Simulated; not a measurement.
# Hg2Cl4, r2SCAN: a self-consistent calculation at fixed positions

Program: an electronic-structure code (development build), plane waves with its own PAW datasets. The cell is a known structure type with other elements put in, at an estimated volume. It was generated, and needn't be a real material.

## Input

Lengths are in Å, energies in eV and positions fractional. Keys for the starting density, mixing and convergence are left out.

```yaml
crystal:
  lattice:
    - [2.210462, 3.248826, 0.0]
    - [2.210462, -3.248826, 0.0]
    - [0.0, 0.0, -11.917774]
  atoms:
    - { symbol: Hg, position: [0.1687, 0.8313, 0.5041] }
    - { symbol: Hg, position: [0.8313, 0.1687, 0.0041] }
    - { symbol: Cl, position: [0.9006, 0.0994, 0.6346] }
    - { symbol: Cl, position: [0.0994, 0.9006, 0.1346] }
    - { symbol: Cl, position: [0.5637, 0.4363, 0.8733] }
    - { symbol: Cl, position: [0.4363, 0.5637, 0.3733] }
kpoints:
  mp_grid: { grid: [5, 5, 2], shift: [0.0, 0.0, 0.5] }
magnetization:
  spin_polarized: false
scf:
  occupations: { method: fermi_dirac, width: 0.1497 }
  lower_state_search: "off"
hamiltonian:
  pseudopotentials: { kind: paw }
  xc: r2scan
basis:
  ecutwfc: 500
```

## Result

- Free energy: -31994.4648 eV per cell, -5332.4108 eV per atom (its zero depends on the PAW datasets)
- Energy extrapolated to zero smearing: -31994.4647 eV per cell
- Valence electrons: 68
- k-points at the start of the run: 9
- Spin: not polarised

Electrons near each atom are the smooth valence density's integral over a sphere (radii in Å: Hg 1.40, Cl 1.28). The spheres may overlap, only waves up to 11 Å⁻¹ are summed, and the values aren't ionic charges.

| Atom | Electrons |
|---|---|
| Hg 1 | 18.55 |
| Hg 2 | 18.55 |
| Cl 3 | 6.21 |
| Cl 4 | 6.21 |
| Cl 5 | 6.21 |
| Cl 6 | 6.21 |

Long-wave Fourier components of the smooth valence density, as the integral over the cell of the density times exp(-iG·r), in electrons:

| h k l | d, Å | Re | Im |
|---|---|---|---|
| 0 0 2 | 5.959 | 33.0 | -1.70 |
| 0 1 0 | 3.655 | 13.0 | 0.00 |
| 1 0 0 | 3.655 | 13.0 | 0.00 |
| 0 1 1 | 3.494 | 5.36 | -23.3 |
| 0 1 -1 | 3.494 | -5.36 | -23.3 |
| 1 0 1 | 3.494 | -5.36 | 23.3 |
| 1 0 -1 | 3.494 | 5.36 | 23.3 |
| 1 -1 0 | 3.249 | -5.91 | 0.00 |
| 1 -1 1 | 3.134 | -0.82 | 13.5 |
| 1 -1 -1 | 3.134 | 0.82 | 13.5 |
| 0 1 2 | 3.116 | 11.9 | -13.3 |
| 0 1 -2 | 3.116 | 11.9 | 13.3 |
| 1 0 2 | 3.116 | 11.9 | -13.3 |
| 1 0 -2 | 3.116 | 11.9 | 13.3 |

This state isn't known to be the ground state.
